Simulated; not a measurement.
# TlBr, r2SCAN: a self-consistent calculation at fixed positions

Program: an electronic-structure code (development build), plane waves with its own PAW datasets. The cell is a known structure type with other elements put in, at an estimated volume. It was generated, and needn't be a real material.

## Input

Lengths are in Å, energies in eV and positions fractional. Keys for the starting density, mixing and convergence are left out.

```yaml
crystal:
  lattice:
    - [0.0, 3.035739, 3.035739]
    - [3.035739, 0.0, 3.035739]
    - [3.035739, 3.035739, 0.0]
  atoms:
    - { symbol: Tl, position: [0.0, 0.0, 0.0] }
    - { symbol: Br, position: [0.5, 0.5, 0.5] }
kpoints:
  mp_grid: { grid: [5, 5, 5], shift: [0.0, 0.0, 0.0] }
magnetization:
  spin_polarized: false
scf:
  occupations: { method: fermi_dirac, width: 0.0938 }
  lower_state_search: "off"
hamiltonian:
  pseudopotentials: { kind: paw }
  xc: r2scan
basis:
  ecutwfc: 500
```

## Result

- Free energy: -14252.8922 eV per cell, -7126.4461 eV per atom (its zero depends on the PAW datasets)
- Energy extrapolated to zero smearing: -14252.8922 eV per cell
- Valence electrons: 20
- k-points at the start of the run: 10
- Spin: not polarised

Electrons near each atom are the smooth valence density's integral over a sphere (radii in Å: Tl 1.40, Br 1.40). The spheres may overlap, only waves up to 11 Å⁻¹ are summed, and the values aren't ionic charges.

| Atom | Electrons |
|---|---|
| Tl 1 | 11.27 |
| Br 2 | 6.16 |

Long-wave Fourier components of the smooth valence density, as the integral over the cell of the density times exp(-iG·r), in electrons:

| h k l | d, Å | Re | Im |
|---|---|---|---|
| 0 0 1 | 3.505 | 4.34 | 0.00 |
| 0 1 0 | 3.505 | 4.34 | 0.00 |
| 1 0 0 | 3.505 | 4.34 | 0.00 |
| 1 1 1 | 3.505 | 4.34 | 0.00 |
| 0 1 1 | 3.036 | 10.0 | 0.00 |
| 1 0 1 | 3.036 | 10.0 | 0.00 |
| 1 1 0 | 3.036 | 10.0 | 0.00 |
| 0 1 -1 | 2.147 | 5.47 | 0.00 |
| 1 0 -1 | 2.147 | 5.47 | 0.00 |
| 1 1 2 | 2.147 | 5.47 | 0.00 |
| 1 2 1 | 2.147 | 5.47 | 0.00 |
| 1 -1 0 | 2.147 | 5.47 | 0.00 |
| 2 1 1 | 2.147 | 5.47 | 0.00 |
| 0 1 2 | 1.831 | 2.81 | 0.00 |

This state isn't known to be the ground state.
